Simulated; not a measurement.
# N2C4H4, a composed functional: a self-consistent calculation at fixed positions

Program: an electronic-structure code (development build), plane waves with its own PAW datasets. The system is an isolated atom, molecule or cluster in a periodic box.

## Input

Lengths are in Å, energies in eV and positions fractional. Keys for the starting density, mixing and convergence are left out.

```yaml
crystal:
  lattice:
    - [13.225496, 0.0, 0.0]
    - [0.0, 12.50957, 0.0]
    - [0.0, 0.0, 13.324267]
  atoms:
    - { symbol: "N", position: [0.595845468, 0.408497547, 0.452250219] }
    - { symbol: C, position: [0.499814822, 0.425645907, 0.42209372] }
    - { symbol: C, position: [0.43969302, 0.505786223, 0.476136184] }
    - { symbol: C, position: [0.486375369, 0.561187768, 0.552675109] }
    - { symbol: C, position: [0.58761878, 0.53773407, 0.575505929] }
    - { symbol: "N", position: [0.636882463, 0.462850334, 0.526208808] }
    - { symbol: H, position: [0.465259674, 0.383898863, 0.360425805] }
    - { symbol: H, position: [0.363117537, 0.517673255, 0.453258033] }
    - { symbol: H, position: [0.446467834, 0.616101137, 0.593888655] }
    - { symbol: H, position: [0.623595358, 0.579409798, 0.639574195] }
kpoints:
  mp_grid: { grid: [1, 1, 1], shift: [0, 0, 0] }
magnetization:
  spin_polarized: false
scf:
  occupations: { method: fermi_dirac, width: 0.0164 }
hamiltonian:
  pseudopotentials: { kind: paw }
  xc: { preset: r2scan0, exx: 0.073 }
basis:
  ecutwfc: 500
```

## Result

- Free energy: -1837.5642 eV per cell, -183.7564 eV per atom (its zero depends on the PAW datasets)
- Valence electrons: 30
- k-points at the start of the run: 1
- Spin: not polarised

Electrons near each atom are the smooth valence density's integral over a sphere (radii in Å: N 1.02, C 1.06, H 0.66). The spheres may overlap, only waves up to 11 Å⁻¹ are summed, and the values aren't ionic charges.

| Atom | Electrons |
|---|---|
| N 1 | 5.52 |
| C 2 | 4.69 |
| C 3 | 4.62 |
| C 4 | 4.77 |
| C 5 | 4.86 |
| N 6 | 5.58 |
| H 7 | 0.89 |
| H 8 | 0.90 |
| H 9 | 0.96 |
| H 10 | 0.85 |

Long-wave Fourier components of the smooth valence density, as its integral over the cell times exp(-iG·r), in electrons:

| h k l | d, Å | Re | Im |
|---|---|---|---|
| 0 0 1 | 13.324 | -27.0 | 0.20 |
| 1 0 0 | 13.226 | -25.0 | 6.41 |
| 0 1 0 | 12.510 | -26.8 | -2.63 |
| 1 0 1 | 9.387 | 21.0 | -5.64 |
| 1 0 -1 | 9.387 | 23.8 | -5.97 |
| 0 1 1 | 9.120 | 20.8 | 2.00 |
| 0 1 -1 | 9.120 | 27.4 | 2.89 |
| 1 1 0 | 9.088 | 24.2 | -3.70 |
| 1 -1 0 | 9.088 | 20.2 | -7.63 |
| 1 1 1 | 7.508 | -17.6 | 2.89 |
| 1 1 -1 | 7.508 | -26.4 | 3.81 |
| 1 -1 1 | 7.508 | -19.5 | 7.51 |
| 1 -1 -1 | 7.508 | -16.4 | 6.29 |
| 0 0 2 | 6.662 | 19.3 | -0.27 |

This state isn't known to be the ground state.
